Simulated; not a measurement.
# Ca6Bi2Ag2, r2SCAN: a self-consistent calculation at fixed positions

Program: an electronic-structure code (development build), plane waves with its own PAW datasets. The cell is a known structure type with other elements put in, at an estimated volume. It was generated, and needn't be a real material.

## Input

Lengths are in Å, energies in eV and positions fractional. Keys for the starting density, mixing and convergence are left out.

```yaml
crystal:
  lattice:
    - [6.867312, 0.0, 0.0]
    - [-3.433656, 5.947268, 0.0]
    - [0.0, -3.964841, 6.540649]
  atoms:
    - { symbol: Ca, position: [0.5375, 0.479, 0.7815] }
    - { symbol: Ca, position: [0.3025, 0.84, 0.7815] }
    - { symbol: Ca, position: [0.9415, 0.244, 0.7815] }
    - { symbol: Ca, position: [0.4625, 0.521, 0.2185] }
    - { symbol: Ca, position: [0.6975, 0.16, 0.2185] }
    - { symbol: Ca, position: [0.0585, 0.756, 0.2185] }
    - { symbol: Bi, position: [0.3404, 0.6808, 0.0212] }
    - { symbol: Bi, position: [0.6596, 0.3192, 0.9788] }
    - { symbol: Ag, position: [0.1312, 0.2624, 0.3936] }
    - { symbol: Ag, position: [0.8688, 0.7376, 0.6064] }
kpoints:
  mp_grid: { grid: [3, 4, 3], shift: [0.0, 0.0, 0.0] }
magnetization:
  spin_polarized: false
scf:
  occupations: { method: tetrahedron }
  lower_state_search: "off"
hamiltonian:
  pseudopotentials: { kind: paw }
  xc: r2scan
basis:
  ecutwfc: 500
```

## Result

- Free energy: -50953.0360 eV per cell, -5095.3036 eV per atom (its zero depends on the PAW datasets)
- Valence electrons: 128
- k-points at the start of the run: 19
- Spin: not polarised

Electrons near each atom are the smooth valence density's integral over a sphere (radii in Å: Ca 1.40, Bi 1.40, Ag 1.40). The spheres may overlap, only waves up to 11 Å⁻¹ are summed, and the values aren't ionic charges.

| Atom | Electrons |
|---|---|
| Ca 1 | 8.77 |
| Ca 2 | 8.77 |
| Ca 3 | 8.77 |
| Ca 4 | 8.77 |
| Ca 5 | 8.77 |
| Ca 6 | 8.77 |
| Bi 7 | 13.74 |
| Bi 8 | 13.74 |
| Ag 9 | 18.09 |
| Ag 10 | 18.09 |

Long-wave Fourier components of the smooth valence density, as its integral over the cell times exp(-iG·r), in electrons:

| h k l | d, Å | Re | Im |
|---|---|---|---|
| 0 0 1 | 6.541 | 8.59 | 0.00 |
| 0 1 -1 | 5.692 | 3.70 | 0.00 |
| 1 0 0 | 5.692 | 3.71 | 0.00 |
| 1 -1 0 | 5.692 | 3.70 | 0.00 |
| 0 1 0 | 5.086 | -19.1 | 0.00 |
| 1 0 -1 | 5.086 | -19.1 | 0.00 |
| 1 -1 1 | 5.086 | -19.1 | 0.00 |
| 0 1 -2 | 3.784 | -38.1 | 0.00 |
| 1 0 1 | 3.784 | -38.1 | 0.00 |
| 1 -1 -1 | 3.784 | -38.1 | 0.00 |
| 1 1 -1 | 3.434 | 29.1 | 0.00 |
| 1 -2 1 | 3.434 | 29.0 | 0.00 |
| 2 -1 0 | 3.434 | 29.0 | 0.00 |
| 0 1 1 | 3.276 | -17.7 | 0.00 |

This state isn't known to be the ground state.
